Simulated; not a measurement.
# Zn4H8, a composed functional: a self-consistent calculation at fixed positions

Program: an electronic-structure code (development build), plane waves with its own PAW datasets. The cell is a crystal's, with a point defect. It was generated, and needn't be a real material. It carries a charge of +2 e.

## Input

Lengths are in Å, energies in eV and positions fractional. Keys for the starting density, mixing and convergence are left out.

```yaml
crystal:
  lattice:
    - [5.447836, 0.048855, -0.02755]
    - [-2.681609, 4.96706, 0.073968]
    - [-0.036042, -1.608477, 4.325499]
  atoms:
    - { symbol: Zn, position: [0.987705, 0.992656, 0.959666] }
    - { symbol: H, position: [0.994864, 0.452066, 0.967908] }
    - { symbol: Zn, position: [0.443923, 0.962882, 0.963813] }
    - { symbol: Zn, position: [0.530576, 0.4793, 0.005825] }
    - { symbol: H, position: [0.109793, 0.254017, 0.722048] }
    - { symbol: H, position: [0.10582, 0.742793, 0.728604] }
    - { symbol: H, position: [0.643093, 0.281365, 0.754029] }
    - { symbol: H, position: [0.620602, 0.689957, 0.682599] }
    - { symbol: Zn, position: [0.371257, 0.230537, 0.225085] }
    - { symbol: H, position: [0.331378, 0.702211, 0.291813] }
    - { symbol: H, position: [0.923545, 0.232693, 0.236764] }
    - { symbol: H, position: [0.875536, 0.749393, 0.239571] }
kpoints:
  mp_grid: { grid: [4, 4, 4], shift: [0.0, 0.0, 0.0] }
magnetization:
  spin_polarized: false
scf:
  occupations: { method: tetrahedron }
  lower_state_search: "off"
hamiltonian:
  pseudopotentials: { kind: paw }
  xc:
    exchange: { pbe: { weight: 1.0, kappa: 0.865, mu: 0.2274 } }
    correlation: pbe
total_charge: 2
basis:
  ecutwfc: 420
```

## Result

- Free energy: -13414.2819 eV per cell, -1117.8568 eV per atom (its zero depends on the PAW datasets)
- Valence electrons: 54
- k-points at the start of the run: 36
- Spin: not polarised

Electrons near each atom are the smooth valence density's integral over a sphere (radii in Å: Zn 1.40, H 0.66). The spheres may overlap, only waves up to 11 Å⁻¹ are summed, and the values aren't ionic charges.

| Atom | Electrons |
|---|---|
| Zn 1 | 11.54 |
| H 2 | 0.37 |
| Zn 3 | 11.61 |
| Zn 4 | 11.74 |
| H 5 | 0.48 |
| H 6 | 0.55 |
| H 7 | 0.54 |
| H 8 | 0.52 |
| Zn 9 | 12.42 |
| H 10 | 0.45 |
| H 11 | 0.52 |
| H 12 | 0.52 |

Long-wave Fourier components of the smooth valence density, as the integral over the cell of the density times exp(-iG·r), in electrons:

| h k l | d, Å | Re | Im |
|---|---|---|---|
| 1 0 0 | 4.739 | -14.4 | -7.59 |
| 0 1 0 | 4.699 | 9.73 | -7.97 |
| 1 -1 0 | 4.687 | 15.2 | -11.2 |
| 0 0 1 | 4.344 | 30.5 | -4.58 |
| 0 1 -1 | 3.915 | 17.5 | -4.10 |
| 1 0 -1 | 3.533 | -2.93 | -7.99 |
| 1 -1 1 | 3.474 | 2.93 | -10.5 |
| 1 -1 -1 | 2.960 | 13.6 | 0.48 |
| 1 0 1 | 2.950 | -13.2 | 4.30 |
| 0 1 1 | 2.760 | -0.48 | 1.79 |
| 1 1 0 | 2.731 | 3.06 | 0.21 |
| 2 -1 0 | 2.724 | 0.28 | 9.87 |
| 1 1 -1 | 2.705 | 2.15 | -9.15 |
| 1 -2 0 | 2.701 | -0.75 | 7.67 |

This state isn't known to be the ground state.
